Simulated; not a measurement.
# Ag2In4, r2SCAN with spin-orbit coupling: a self-consistent calculation at fixed positions

Program: an electronic-structure code (development build), plane waves with its own PAW datasets. The cell is strained, with displaced atoms. It was generated, and needn't be a real material.

## Input

Lengths are in Å, energies in eV and positions fractional. Keys for the starting density, mixing and convergence are left out.

```yaml
crystal:
  lattice:
    - [-0.096396, 0.16724, 5.409128]
    - [3.391664, -3.312822, 2.54299]
    - [3.431246, 3.256008, -2.661146]
  atoms:
    - { symbol: Ag, position: [0.238021, 0.002958, 0.001753] }
    - { symbol: Ag, position: [0.749194, 0.001353, 0.995041] }
    - { symbol: In, position: [0.649963, 0.503937, 0.809756] }
    - { symbol: In, position: [0.15906, 0.176116, 0.497462] }
    - { symbol: In, position: [0.338893, 0.502602, 0.186846] }
    - { symbol: In, position: [0.83963, 0.813748, 0.494751] }
kpoints:
  mp_grid: { grid: [4, 4, 4], shift: [0.0, 0.5, 0.5] }
magnetization:
  noncollinear: true
  spin_orbit: true
scf:
  occupations: { method: fermi_dirac }
hamiltonian:
  pseudopotentials: { kind: paw_fr }
  xc: r2scan
basis:
  ecutwfc: 500
```

## Result

- Free energy: -37601.3851 eV per cell, -6266.8975 eV per atom (its zero depends on the PAW datasets)
- Energy extrapolated to zero smearing: -37601.3506 eV per cell
- Valence electrons: 90
- k-points at the start of the run: 32
- Spin: spinor wavefunctions, with every site's spin moment under 0.01 μB

Electrons near each atom are the smooth valence density's integral over a sphere (radii in Å: Ag 1.40, In 1.40). The spheres may overlap, only waves up to 11 Å⁻¹ are summed, and the values aren't ionic charges.

| Atom | Electrons |
|---|---|
| Ag 1 | 18.28 |
| Ag 2 | 18.28 |
| In 3 | 11.47 |
| In 4 | 11.48 |
| In 5 | 11.47 |
| In 6 | 11.47 |

Long-wave Fourier components of the smooth valence density, as its integral over the cell times exp(-iG·r), in electrons:

| h k l | d, Å | Re | Im |
|---|---|---|---|
| 0 1 0 | 4.825 | 20.1 | 0.26 |
| 0 0 1 | 4.753 | 19.2 | -0.09 |
| 1 0 0 | 4.341 | 0.66 | -0.29 |
| 1 0 -1 | 4.306 | 1.98 | 0.53 |
| 1 1 0 | 4.164 | 1.20 | -0.19 |
| 1 1 -1 | 4.091 | 1.03 | 0.10 |
| 0 1 1 | 3.410 | 14.3 | -0.42 |
| 0 1 -1 | 3.363 | 14.0 | -0.50 |
| 1 -1 -1 | 2.732 | -19.9 | 0.43 |
| 1 -1 0 | 2.728 | 22.4 | 0.10 |
| 2 1 -1 | 2.700 | 4.20 | -0.57 |
| 1 0 1 | 2.666 | -20.0 | -0.79 |
| 1 0 -2 | 2.641 | 22.2 | -0.12 |
| 1 1 1 | 2.634 | 20.5 | 0.78 |

This state isn't known to be the ground state.
